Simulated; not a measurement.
# Cd6Lu2, PBE: a self-consistent calculation at fixed positions

Program: an electronic-structure code (development build), plane waves with its own PAW datasets. The cell is strained, with displaced atoms. It was generated, and needn't be a real material.

## Input

Lengths are in Å, energies in eV and positions fractional. Keys for the starting density, mixing and convergence are left out.

```yaml
crystal:
  lattice:
    - [3.456214, 5.212349, -0.041562]
    - [3.53374, -5.264982, -0.019898]
    - [0.041068, 0.009828, -4.738625]
  atoms:
    - { symbol: Cd, position: [0.325503, 0.108228, 0.652098] }
    - { symbol: Cd, position: [0.670172, 0.874472, 0.274763] }
    - { symbol: Cd, position: [0.098971, 0.2652, 0.245175] }
    - { symbol: Cd, position: [0.895371, 0.77014, 0.774898] }
    - { symbol: Lu, position: [0.386787, 0.625067, 0.789136] }
    - { symbol: Lu, position: [0.607527, 0.372305, 0.217539] }
    - { symbol: Cd, position: [0.880977, 0.270941, 0.750857] }
    - { symbol: Cd, position: [0.226994, 0.813916, 0.231564] }
kpoints:
  mp_grid: { grid: [3, 3, 4], shift: [0.0, 0.5, 0.0] }
magnetization:
  spin_polarized: false
scf:
  occupations: { method: fermi_dirac }
  lower_state_search: "off"
hamiltonian:
  pseudopotentials: { kind: paw }
  xc: pbe
basis:
  ecutwfc: 420
```

## Result

- Free energy: -78991.6966 eV per cell, -9873.9621 eV per atom (its zero depends on the PAW datasets)
- Energy extrapolated to zero smearing: -78991.6439 eV per cell
- Valence electrons: 170
- k-points at the start of the run: 19
- Spin: not polarised

Electrons near each atom are the smooth valence density's integral over a sphere (radii in Å: Cd 1.40, Lu 1.40). The spheres may overlap, only waves up to 11 Å⁻¹ are summed, and the values aren't ionic charges.

| Atom | Electrons |
|---|---|
| Cd 1 | 18.96 |
| Cd 2 | 18.93 |
| Cd 3 | 18.92 |
| Cd 4 | 18.85 |
| Lu 5 | 22.93 |
| Lu 6 | 22.89 |
| Cd 7 | 18.86 |
| Cd 8 | 18.93 |

Long-wave Fourier components of the smooth valence density, as its integral over the cell times exp(-iG·r), in electrons:

| h k l | d, Å | Re | Im |
|---|---|---|---|
| 0 1 0 | 5.854 | 0.40 | -0.14 |
| 1 0 0 | 5.774 | -6.66 | -5.82 |
| 1 -1 0 | 5.238 | 4.85 | 4.46 |
| 0 0 1 | 4.738 | 2.25 | -3.14 |
| 0 1 1 | 3.705 | -22.7 | 2.22 |
| 1 0 1 | 3.693 | 5.80 | 15.2 |
| 0 1 -1 | 3.661 | -4.38 | 13.3 |
| 1 0 -1 | 3.633 | -3.44 | -5.97 |
| 1 -1 1 | 3.522 | -5.54 | 6.90 |
| 1 -1 -1 | 3.506 | 2.77 | 2.88 |
| 1 1 0 | 3.494 | 14.9 | -15.1 |
| 1 -2 0 | 3.143 | 6.10 | -11.0 |
| 2 -1 0 | 3.105 | -3.14 | 15.0 |
| 0 2 0 | 2.927 | -45.7 | 19.1 |

This state isn't known to be the ground state.
